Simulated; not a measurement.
# Ti2N2O6, r2SCAN: a self-consistent calculation at fixed positions

Program: an electronic-structure code (development build), plane waves with its own PAW datasets. The cell is a known structure type with other elements put in, at an estimated volume. It was generated, and needn't be a real material.

## Input

Lengths are in Å, energies in eV and positions fractional. Keys for the starting density, mixing and convergence are left out.

```yaml
crystal:
  lattice:
    - [2.25958446, 3.913715, 0.0]
    - [-2.25958446, 3.913715, 0.0]
    - [0.0, -2.609143, 4.35487086]
  atoms:
    - { symbol: Ti, position: [0.0, 0.0, 0.0] }
    - { symbol: Ti, position: [0.5, 0.5, 0.5] }
    - { symbol: "N", position: [0.25, 0.25, 0.75] }
    - { symbol: "N", position: [0.75, 0.75, 0.25] }
    - { symbol: O, position: [0.539, 0.961, 0.75] }
    - { symbol: O, position: [0.25, 0.539, 0.75] }
    - { symbol: O, position: [0.961, 0.25, 0.75] }
    - { symbol: O, position: [0.461, 0.039, 0.25] }
    - { symbol: O, position: [0.75, 0.461, 0.25] }
    - { symbol: O, position: [0.039, 0.75, 0.25] }
kpoints:
  mp_grid: { grid: [5, 5, 4], shift: [0.5, 0.5, 0.5] }
magnetization:
  spin_polarized: false
scf:
  occupations: { method: fermi_dirac }
  lower_state_search: "off"
hamiltonian:
  pseudopotentials: { kind: paw }
  xc: r2scan
basis:
  ecutwfc: 500
```

## Result

- Free energy: -9181.2129 eV per cell, -918.1213 eV per atom (its zero depends on the PAW datasets)
- Energy extrapolated to zero smearing: -9181.1491 eV per cell
- Valence electrons: 70
- k-points at the start of the run: 30
- Spin: not polarised

Electrons near each atom are the smooth valence density's integral over a sphere (radii in Å: Ti 1.40, N 1.02, O 0.95). The spheres may overlap, only waves up to 11 Å⁻¹ are summed, and the values aren't ionic charges.

| Atom | Electrons |
|---|---|
| Ti 1 | 12.23 |
| Ti 2 | 12.23 |
| N 3 | 6.44 |
| N 4 | 6.44 |
| O 5 | 6.12 |
| O 6 | 6.12 |
| O 7 | 6.12 |
| O 8 | 6.12 |
| O 9 | 6.12 |
| O 10 | 6.12 |

Long-wave Fourier components of the smooth valence density, as its integral over the cell times exp(-iG·r), in electrons:

| h k l | d, Å | Re | Im |
|---|---|---|---|
| 1 1 0 | 3.357 | 4.29 | 0.00 |
| 0 1 -1 | 3.357 | 4.30 | 0.00 |
| 1 0 -1 | 3.357 | 4.30 | 0.00 |
| 0 1 1 | 2.508 | 21.5 | 0.00 |
| 1 0 1 | 2.508 | 21.5 | 0.00 |
| 1 1 -2 | 2.508 | 21.5 | 0.00 |
| 1 2 -1 | 2.260 | 6.29 | 0.00 |
| 1 -1 0 | 2.260 | 6.29 | 0.00 |
| 2 1 -1 | 2.260 | 6.29 | 0.00 |
| 0 0 2 | 2.177 | -13.0 | 0.00 |
| 1 2 0 | 2.006 | -14.9 | 0.00 |
| 1 2 -2 | 2.006 | 14.9 | 0.00 |
| 1 -1 1 | 2.006 | -14.9 | 0.00 |
| 2 1 0 | 2.006 | 14.9 | 0.00 |

This state isn't known to be the ground state.
